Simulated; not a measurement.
# P2F6, r2SCAN: a self-consistent calculation at fixed positions

Program: an electronic-structure code (development build), plane waves with its own PAW datasets. The cell is a known structure type with other elements put in, then strained and with its atoms displaced. It was generated, and needn't be a real material.

## Input

Lengths are in Å, energies in eV and positions fractional. Keys for the starting density, mixing and convergence are left out.

```yaml
crystal:
  lattice:
    - [2.302937, 3.423441, -0.079009]
    - [2.265907, -3.39887, 0.10822]
    - [-0.042842, 0.182209, -6.814794]
  atoms:
    - { symbol: P, position: [0.218388, 0.805462, 0.755155] }
    - { symbol: P, position: [0.759939, 0.218199, 0.246547] }
    - { symbol: F, position: [0.617235, 0.706661, 0.746921] }
    - { symbol: F, position: [0.718267, 0.592488, 0.251676] }
    - { symbol: F, position: [0.047937, 0.453537, 0.936672] }
    - { symbol: F, position: [0.063306, 0.426237, 0.578996] }
    - { symbol: F, position: [0.480949, 0.056843, 0.069743] }
    - { symbol: F, position: [0.437837, 0.018546, 0.429946] }
kpoints:
  mp_grid: { grid: [5, 5, 3], shift: [0.5, 0.5, 0.5] }
magnetization:
  spin_polarized: false
scf:
  occupations: { method: fermi_dirac }
  lower_state_search: "off"
hamiltonian:
  pseudopotentials: { kind: paw }
  xc: r2scan
basis:
  ecutwfc: 500
```

## Result

- Free energy: -6376.4247 eV per cell, -797.0531 eV per atom (its zero depends on the PAW datasets)
- Energy extrapolated to zero smearing: -6376.4247 eV per cell
- Valence electrons: 52
- k-points at the start of the run: 38
- Spin: not polarised

Electrons near each atom are the smooth valence density's integral over a sphere (radii in Å: P 1.39, F 0.96). The spheres may overlap, only waves up to 11 Å⁻¹ are summed, and the values aren't ionic charges.

| Atom | Electrons |
|---|---|
| P 1 | 4.66 |
| P 2 | 6.57 |
| F 3 | 6.70 |
| F 4 | 6.83 |
| F 5 | 6.70 |
| F 6 | 6.69 |
| F 7 | 6.82 |
| F 8 | 6.74 |

Long-wave Fourier components of the smooth valence density, as its integral over the cell times exp(-iG·r), in electrons:

| h k l | d, Å | Re | Im |
|---|---|---|---|
| 0 0 1 | 6.807 | 0.26 | 0.07 |
| 1 0 0 | 3.815 | -5.14 | 2.80 |
| 0 1 0 | 3.775 | -4.93 | 1.57 |
| 1 -1 0 | 3.407 | -13.0 | 0.81 |
| 0 0 2 | 3.403 | -0.77 | -0.72 |
| 0 1 -1 | 3.360 | 4.36 | 5.17 |
| 1 0 1 | 3.356 | 5.98 | 7.85 |
| 1 0 -1 | 3.300 | -5.51 | -4.64 |
| 0 1 1 | 3.245 | -5.63 | -6.26 |
| 1 -1 1 | 3.115 | -12.2 | 0.93 |
| 1 -1 -1 | 2.983 | 9.44 | -2.37 |
| 0 1 -2 | 2.581 | 6.82 | -11.5 |
| 1 0 2 | 2.564 | 4.46 | -11.8 |
| 1 0 -2 | 2.515 | 3.25 | -11.6 |

This state isn't known to be the ground state.
